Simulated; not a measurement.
# Cd6Lu2, a composed functional: a self-consistent calculation at fixed positions

Program: an electronic-structure code (development build), plane waves with its own PAW datasets. The cell is strained, with displaced atoms. It was generated, and needn't be a real material.

## Input

Lengths are in Å, energies in eV and positions fractional. Keys for the starting density, mixing and convergence are left out.

```yaml
crystal:
  lattice:
    - [3.456214, 5.212349, -0.041562]
    - [3.53374, -5.264982, -0.019898]
    - [0.041068, 0.009828, -4.738625]
  atoms:
    - { symbol: Cd, position: [0.325503, 0.108228, 0.652098] }
    - { symbol: Cd, position: [0.670172, 0.874472, 0.274763] }
    - { symbol: Cd, position: [0.098971, 0.2652, 0.245175] }
    - { symbol: Cd, position: [0.895371, 0.77014, 0.774898] }
    - { symbol: Lu, position: [0.386787, 0.625067, 0.789136] }
    - { symbol: Lu, position: [0.607527, 0.372305, 0.217539] }
    - { symbol: Cd, position: [0.880977, 0.270941, 0.750857] }
    - { symbol: Cd, position: [0.226994, 0.813916, 0.231564] }
kpoints:
  mp_grid: { grid: [2, 2, 3], shift: [0, 0, 0] }
magnetization:
  spin_polarized: false
scf:
  occupations: { method: fermi_dirac }
hamiltonian:
  pseudopotentials: { kind: paw }
  xc:
    exchange: pbe
    correlation: pbe
    exx: [{ coeff: 0.345, omega: 0.459 }, { coeff: 0.129 }]
basis:
  ecutwfc: 420
```

## Result

The hybrid ran on the mesh above. Its free energy and density were then corrected to a 3×3×4 mesh, by adding the change that a PBE run showed between the two meshes.

- Free energy: -79016.9283 eV per cell, -9877.1160 eV per atom (its zero depends on the PAW datasets)
- Valence electrons: 170
- k-points at the start of the run: 8
- Spin: not polarised

Electrons near each atom are the smooth valence density's integral over a sphere (radii in Å: Cd 1.40, Lu 1.40). The spheres may overlap, only waves up to 11 Å⁻¹ are summed, and the values aren't ionic charges.

| Atom | Electrons |
|---|---|
| Cd 1 | 18.97 |
| Cd 2 | 18.94 |
| Cd 3 | 18.93 |
| Cd 4 | 18.86 |
| Lu 5 | 22.89 |
| Lu 6 | 22.84 |
| Cd 7 | 18.86 |
| Cd 8 | 18.93 |

Long-wave Fourier components of the smooth valence density, as its integral over the cell times exp(-iG·r), in electrons:

| h k l | d, Å | Re | Im |
|---|---|---|---|
| 0 1 0 | 5.854 | 0.43 | -0.15 |
| 1 0 0 | 5.774 | -6.61 | -5.82 |
| 1 -1 0 | 5.238 | 4.86 | 4.47 |
| 0 0 1 | 4.738 | 2.23 | -3.15 |
| 0 1 1 | 3.705 | -22.6 | 2.22 |
| 1 0 1 | 3.693 | 5.78 | 15.2 |
| 0 1 -1 | 3.661 | -4.42 | 13.4 |
| 1 0 -1 | 3.633 | -3.36 | -5.98 |
| 1 -1 1 | 3.522 | -5.48 | 6.90 |
| 1 -1 -1 | 3.506 | 2.67 | 2.88 |
| 1 1 0 | 3.494 | 14.8 | -15.1 |
| 1 -2 0 | 3.143 | 6.07 | -11.0 |
| 2 -1 0 | 3.105 | -3.20 | 15.0 |
| 0 2 0 | 2.927 | -45.8 | 19.1 |

This state isn't known to be the ground state.
